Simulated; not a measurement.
# C2Rb2Pd, r2SCAN: a self-consistent calculation at fixed positions

Program: an electronic-structure code (development build), plane waves with its own PAW datasets. The cell matches entry 1526412 of the Crystallography Open Database, at 1.048 times its volume per atom.

## Input

Lengths are in Å, energies in eV and positions fractional. Keys for the starting density, mixing and convergence are left out.

```yaml
crystal:
  lattice:
    - [5.44183326, 0.0, 0.0]
    - [-2.72091663, 4.71276512, 0.0]
    - [0.0, 0.0, 5.37145028]
  atoms:
    - { symbol: C, position: [0.0, 0.0, 0.3809] }
    - { symbol: C, position: [0.0, 0.0, 0.6191] }
    - { symbol: Rb, position: [0.3333, 0.6667, 0.2775] }
    - { symbol: Rb, position: [0.6667, 0.3333, 0.7225] }
    - { symbol: Pd, position: [0.0, 0.0, 0.0] }
kpoints:
  mp_grid: { grid: [4, 4, 4], shift: [0.0, 0.0, 0.0] }
magnetization:
  spin_polarized: false
scf:
  occupations: { method: tetrahedron }
  lower_state_search: "off"
hamiltonian:
  pseudopotentials: { kind: paw }
  xc: r2scan
basis:
  ecutwfc: 500
```

## Result

- Free energy: -14045.2321 eV per cell, -2809.0464 eV per atom (its zero depends on the PAW datasets)
- Valence electrons: 44
- k-points at the start of the run: 24
- Spin: not polarised

Electrons near each atom are the smooth valence density's integral over a sphere (radii in Å: C 1.06, Rb 1.40, Pd 1.40). The spheres may overlap, only waves up to 11 Å⁻¹ are summed, and the values aren't ionic charges.

| Atom | Electrons |
|---|---|
| C 1 | 4.20 |
| C 2 | 4.20 |
| Rb 3 | 7.47 |
| Rb 4 | 7.47 |
| Pd 5 | 17.50 |

Long-wave Fourier components of the smooth valence density, as its integral over the cell times exp(-iG·r), in electrons:

| h k l | d, Å | Re | Im |
|---|---|---|---|
| 0 0 1 | 5.372 | 8.31 | 0.00 |
| 1 -1 0 | 4.713 | 15.5 | 0.00 |
| 0 1 0 | 4.713 | 15.5 | 0.00 |
| 1 0 0 | 4.713 | 15.5 | 0.00 |
| 1 -1 1 | 3.542 | 18.6 | 0.00 |
| 1 -1 -1 | 3.542 | 1.34 | 0.00 |
| 0 1 1 | 3.542 | 18.6 | 0.00 |
| 0 1 -1 | 3.542 | 1.34 | 0.00 |
| 1 0 1 | 3.542 | 1.34 | 0.00 |
| 1 0 -1 | 3.542 | 18.6 | 0.00 |
| 1 -2 0 | 2.721 | 22.0 | 0.00 |
| 2 -1 0 | 2.721 | 22.0 | 0.00 |
| 1 1 0 | 2.721 | 22.0 | 0.00 |
| 0 0 2 | 2.686 | 4.27 | 0.00 |

This state isn't known to be the ground state.
